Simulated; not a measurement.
# RbSe2Cr, PBEsol with spin-orbit coupling: a self-consistent calculation at fixed positions

Program: an electronic-structure code (development build), plane waves with its own PAW datasets. The cell is a known structure type with other elements put in, at an estimated volume. It was generated, and needn't be a real material.

## Input

Lengths are in Å, energies in eV and positions fractional. Keys for the starting density, mixing and convergence are left out.

```yaml
crystal:
  lattice:
    - [3.922918, 0.0, 0.0]
    - [-1.961459, 3.397349, 0.0]
    - [-1.961459, 1.132446, 8.101602]
  atoms:
    - { symbol: Rb, position: [0.1667, 0.8333, 0.5001] }
    - { symbol: Se, position: [0.39, 0.61, 0.17] }
    - { symbol: Cr, position: [0.0, 0.0, 0.0] }
    - { symbol: Se, position: [0.61, 0.39, 0.83] }
kpoints:
  mp_grid: { grid: [5, 5, 3], shift: [0.0, 0.0, 0.0] }
magnetization:
  noncollinear: true
  spin_orbit: true
scf:
  occupations: { method: fermi_dirac, width: 0.0822 }
hamiltonian:
  pseudopotentials: { kind: paw_fr }
  xc: pbesol
basis:
  ecutwfc: 420
```

## Result

- Free energy: -17416.7821 eV per cell, -4354.1955 eV per atom (its zero depends on the PAW datasets)
- Energy extrapolated to zero smearing: -17416.6866 eV per cell
- Valence electrons: 55
- k-points at the start of the run: 24
- Spin: spinor wavefunctions, with every site's spin moment under 0.01 μB

Electrons near each atom are the smooth valence density's integral over a sphere (radii in Å: Rb 1.40, Se 1.40, Cr 1.40). The spheres may overlap, only waves up to 11 Å⁻¹ are summed, and the values aren't ionic charges.

| Atom | Electrons |
|---|---|
| Rb 1 | 7.47 |
| Se 2 | 14.98 |
| Cr 3 | 13.02 |
| Se 4 | 14.98 |

Long-wave Fourier components of the smooth valence density, as its integral over the cell times exp(-iG·r), in electrons:

| h k l | d, Å | Re | Im |
|---|---|---|---|
| 0 0 1 | 8.102 | 19.9 | 0.01 |
| 0 0 2 | 4.051 | 2.63 | -0.02 |
| 0 1 0 | 3.365 | -5.65 | 4.16 |
| 1 0 0 | 3.365 | -5.65 | -4.16 |
| 1 -1 -1 | 3.365 | -5.65 | 4.16 |
| 0 1 1 | 3.272 | 11.9 | -4.03 |
| 1 0 -1 | 3.272 | 11.9 | 4.03 |
| 1 -1 0 | 3.272 | 11.9 | -4.03 |
| 0 1 -1 | 2.965 | -12.8 | -3.59 |
| 1 0 1 | 2.965 | -12.8 | 3.59 |
| 1 -1 -2 | 2.965 | -12.8 | -3.59 |
| 0 1 2 | 2.785 | 30.3 | 3.28 |
| 1 0 -2 | 2.785 | 30.3 | -3.28 |
| 1 -1 1 | 2.785 | 30.3 | 3.28 |

A later search on this cell and these settings reached a state 378 meV per atom lower, so the state above isn't the ground state.
